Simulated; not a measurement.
# O6NdCoK2, PBE +U: a self-consistent calculation at fixed positions

Program: an electronic-structure code (development build), plane waves with its own PAW datasets. The cell is a known structure type with other elements put in, at an estimated volume. It was generated, and needn't be a real material.

## Input

Lengths are in Å, energies in eV and positions fractional. Keys for the starting density, mixing and convergence are left out.

```yaml
crystal:
  lattice:
    - [-0.001329, 5.886462, 0.0]
    - [5.88341, 0.0, 0.0]
    - [-2.939342, 2.932894, -4.232494]
  atoms:
    - { symbol: O, position: [0.2691, 0.7349, 0.4678] }
    - { symbol: O, position: [0.7309, 0.2651, 0.5322] }
    - { symbol: O, position: [0.2248, 0.6892, 0.0004] }
    - { symbol: O, position: [0.7752, 0.3108, 0.9996] }
    - { symbol: Nd, position: [0.0, 0.0, 0.0], spin: -3.0 }
    - { symbol: Co, position: [0.5, 0.5, 0.0], spin: 3.0 }
    - { symbol: O, position: [0.3123, 0.2481, 0.9902] }
    - { symbol: O, position: [0.6877, 0.7519, 0.0098] }
    - { symbol: K, position: [0.7504, 0.7413, 0.4832] }
    - { symbol: K, position: [0.2496, 0.2587, 0.5168] }
kpoints:
  mp_grid: { grid: [4, 4, 4], shift: [0.5, 0.0, 0.5] }
magnetization:
  spin_polarized: true
scf:
  occupations: { method: fermi_dirac }
hamiltonian:
  pseudopotentials: { kind: paw }
  xc: pbe
  hubbard:
    projectors: all-electron-ortho-atomic
    sites:
      - { species: Co, l: d, u: 5.79, j: 0.8 }
      - { species: Nd, l: f, u: 7.2, j: 0.57 }
    double_counting: amf
basis:
  ecutwfc: 420
```

## Result

- Free energy: -18944.8074 eV per cell, -1894.4807 eV per atom (its zero depends on the PAW datasets)
- Energy extrapolated to zero smearing: -18944.6939 eV per cell
- Valence electrons: 85
- k-points at the start of the run: 32
- Spin: collinear
- Total spin moment of the cell: about 3.0 μB

Electrons near each atom are the smooth valence density's integral over a sphere (radii in Å: O 0.95, Nd 1.40, Co 1.39, K 1.40). The spheres may overlap, only waves up to 11 Å⁻¹ are summed, and the values aren't ionic charges. The spin moments are the program's own, from other spheres that don't overlap.

| Atom | Electrons | Spin moment, μB |
|---|---|---|
| O 1 | 5.52 | 0.47 |
| O 2 | 5.52 | 0.47 |
| O 3 | 5.52 | 0.48 |
| O 4 | 5.52 | 0.48 |
| Nd 5 | 11.73 | -0.89 |
| Co 6 | 17.49 | 0.49 |
| O 7 | 5.53 | 0.52 |
| O 8 | 5.53 | 0.52 |
| K 9 | 7.87 | 0.00 |
| K 10 | 7.87 | 0.00 |

Long-wave Fourier components of the smooth valence density, as its integral over the cell times exp(-iG·r), in electrons:

| h k l | d, Å | Re | Im |
|---|---|---|---|
| 1 0 0 | 4.838 | -8.32 | 0.00 |
| 0 1 0 | 4.833 | -10.4 | 0.00 |
| 0 1 -1 | 4.830 | -11.2 | 0.00 |
| 1 0 1 | 4.827 | -5.92 | 0.00 |
| 0 0 1 | 4.232 | 20.9 | 0.00 |
| 1 -1 1 | 4.162 | 20.2 | 0.00 |
| 1 1 0 | 4.161 | 19.9 | 0.00 |
| 1 -1 0 | 2.971 | 19.5 | 0.00 |
| 1 1 -1 | 2.969 | 19.6 | 0.00 |
| 1 1 1 | 2.965 | 19.0 | 0.00 |
| 1 -1 2 | 2.964 | 19.7 | 0.00 |
| 2 0 1 | 2.943 | 22.3 | 0.00 |
| 0 2 -1 | 2.942 | 22.1 | 0.00 |
| 1 0 -1 | 2.547 | -6.60 | 0.00 |

This state isn't known to be the ground state. An open f shell has many self-consistent states, and a run often ends in a higher one.
